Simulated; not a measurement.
# As4Ge2Sn2, PBEsol: a self-consistent calculation at fixed positions

Program: an electronic-structure code (development build), plane waves with its own PAW datasets. The cell is a known structure type with other elements put in, then strained and with its atoms displaced. It was generated, and needn't be a real material.

## Input

Lengths are in Å, energies in eV and positions fractional. Keys for the starting density, mixing and convergence are left out.

```yaml
crystal:
  lattice:
    - [0.16062, 5.955117, -0.109183]
    - [5.835159, 0.16062, -0.027064]
    - [3.0245, 3.165222, -5.911429]
  atoms:
    - { symbol: As, position: [0.342519, 0.398046, 0.758076] }
    - { symbol: As, position: [0.643001, 0.177952, 0.189074] }
    - { symbol: As, position: [0.947814, 0.863399, 0.748042] }
    - { symbol: As, position: [0.132711, 0.622127, 0.230929] }
    - { symbol: Ge, position: [0.527692, 0.549767, 0.963121] }
    - { symbol: Ge, position: [0.255971, 0.767094, 0.54531] }
    - { symbol: Sn, position: [0.023631, 0.033495, 0.981985] }
    - { symbol: Sn, position: [0.720464, 0.20659, 0.538597] }
kpoints:
  mp_grid: { grid: [4, 4, 3], shift: [0.0, 0.0, 0.5] }
magnetization:
  spin_polarized: false
scf:
  occupations: { method: fermi_dirac }
  lower_state_search: "off"
hamiltonian:
  pseudopotentials: { kind: paw }
  xc: pbesol
basis:
  ecutwfc: 420
```

## Result

- Free energy: -39653.9400 eV per cell, -4956.7425 eV per atom (its zero depends on the PAW datasets)
- Energy extrapolated to zero smearing: -39653.8705 eV per cell
- Valence electrons: 116
- k-points at the start of the run: 26
- Spin: not polarised

Electrons near each atom are the smooth valence density's integral over a sphere (radii in Å: As 1.40, Ge 1.40, Sn 1.40). The spheres may overlap, only waves up to 11 Å⁻¹ are summed, and the values aren't ionic charges.

| Atom | Electrons |
|---|---|
| As 1 | 14.40 |
| As 2 | 14.13 |
| As 3 | 14.62 |
| As 4 | 14.02 |
| Ge 5 | 12.96 |
| Ge 6 | 13.43 |
| Sn 7 | 12.61 |
| Sn 8 | 12.21 |

Long-wave Fourier components of the smooth valence density, as its integral over the cell times exp(-iG·r), in electrons:

| h k l | d, Å | Re | Im |
|---|---|---|---|
| 0 0 1 | 5.840 | 7.46 | 11.5 |
| 1 0 1 | 5.378 | 6.56 | 5.08 |
| 0 1 1 | 5.231 | -9.34 | -1.65 |
| 1 0 0 | 5.222 | 2.54 | -6.67 |
| 0 1 0 | 5.199 | -1.65 | 1.92 |
| 1 1 1 | 4.280 | 1.31 | 1.72 |
| 1 -1 0 | 4.054 | -2.22 | -1.50 |
| 1 1 2 | 3.506 | 37.9 | -51.0 |
| 1 1 0 | 3.401 | 44.1 | 36.0 |
| 1 -1 1 | 3.361 | 32.2 | 39.6 |
| 1 0 2 | 3.313 | -5.65 | 7.01 |
| 1 -1 -1 | 3.300 | 31.9 | -36.6 |
| 0 1 2 | 3.249 | 4.70 | -6.51 |
| 0 1 -1 | 3.226 | 0.61 | -4.72 |

This state isn't known to be the ground state.
